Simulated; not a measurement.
# Mo2Au2S4Rb2, r2SCAN +U: a self-consistent calculation at fixed positions

Program: an electronic-structure code (development build), plane waves with its own PAW datasets. The cell is a known structure type with other elements put in, then strained and with its atoms displaced. It was generated, and needn't be a real material.

## Input

Lengths are in Å, energies in eV and positions fractional. Keys for the starting density, mixing and convergence are left out.

```yaml
crystal:
  lattice:
    - [6.302782, -0.094329, 0.08777]
    - [3.252085, -6.551576, 0.137922]
    - [-0.080485, 0.080782, -5.772049]
  atoms:
    - { symbol: Mo, position: [0.764221, 0.979248, 0.511165] }
    - { symbol: Mo, position: [0.255012, 0.001535, 0.498138] }
    - { symbol: Au, position: [0.502538, 0.005766, 0.976859] }
    - { symbol: Au, position: [0.978737, 0.999189, 0.98814] }
    - { symbol: S, position: [0.623742, 0.765205, 0.718461] }
    - { symbol: S, position: [0.878084, 0.207319, 0.719268] }
    - { symbol: S, position: [0.376761, 0.215011, 0.26644] }
    - { symbol: S, position: [0.094626, 0.792201, 0.300483] }
    - { symbol: Rb, position: [0.248813, 0.508991, 0.763154] }
    - { symbol: Rb, position: [0.737616, 0.509291, 0.228402] }
kpoints:
  mp_grid: { grid: [3, 3, 3], shift: [0.5, 0.0, 0.5] }
magnetization:
  spin_polarized: true
scf:
  occupations: { method: fermi_dirac }
hamiltonian:
  pseudopotentials: { kind: paw }
  xc: r2scan
  hubbard:
    projectors: all-electron-ortho-atomic
    sites:
      - { species: Mo, l: d, u_eff: 1.17 }
      - { species: S, l: p, u_eff: 0.0 }
    v: [{ species: [Mo, S], l: [d, p], v: 0.26, r_cut: 2.709 }]
basis:
  ecutwfc: 500
```

## Result

- Free energy: -46443.7885 eV per cell, -4644.3788 eV per atom (its zero depends on the PAW datasets)
- Energy extrapolated to zero smearing: -46443.7467 eV per cell
- Valence electrons: 108
- k-points at the start of the run: 14
- Spin: collinear
- Total spin moment of the cell: about -0.1 μB

Electrons near each atom are the smooth valence density's integral over a sphere (radii in Å: Mo 1.40, Au 1.40, S 1.32, Rb 1.40). The spheres may overlap, only waves up to 11 Å⁻¹ are summed, and the values aren't ionic charges. The spin moments are the program's own, from other spheres that don't overlap.

| Atom | Electrons | Spin moment, μB |
|---|---|---|
| Mo 1 | 12.73 | 1.60 |
| Mo 2 | 12.56 | -1.86 |
| Au 3 | 18.34 | 0.00 |
| Au 4 | 18.25 | 0.01 |
| S 5 | 5.73 | -0.01 |
| S 6 | 5.83 | 0.01 |
| S 7 | 5.67 | 0.01 |
| S 8 | 5.72 | 0.01 |
| Rb 9 | 7.47 | 0.00 |
| Rb 10 | 7.47 | 0.00 |

Long-wave Fourier components of the smooth valence density, as its integral over the cell times exp(-iG·r), in electrons:

| h k l | d, Å | Re | Im |
|---|---|---|---|
| 0 1 0 | 6.500 | 47.7 | 1.86 |
| 0 0 1 | 5.769 | 7.03 | 4.43 |
| 1 1 0 | 5.736 | -0.56 | 3.36 |
| 1 0 0 | 5.603 | 0.64 | 2.99 |
| 0 1 -1 | 4.375 | 7.60 | -5.89 |
| 0 1 1 | 4.256 | 6.77 | 0.86 |
| 1 1 -1 | 4.145 | 3.56 | 2.37 |
| 1 0 -1 | 4.044 | -1.43 | 3.10 |
| 1 0 1 | 3.995 | -1.20 | 1.66 |
| 1 1 1 | 3.994 | -3.12 | 2.18 |
| 1 2 0 | 3.621 | -1.68 | 3.20 |
| 1 -1 0 | 3.521 | 3.23 | 0.74 |
| 0 2 0 | 3.250 | 39.5 | -0.53 |
| 2 1 0 | 3.149 | 27.7 | 5.08 |

This state isn't known to be the ground state.
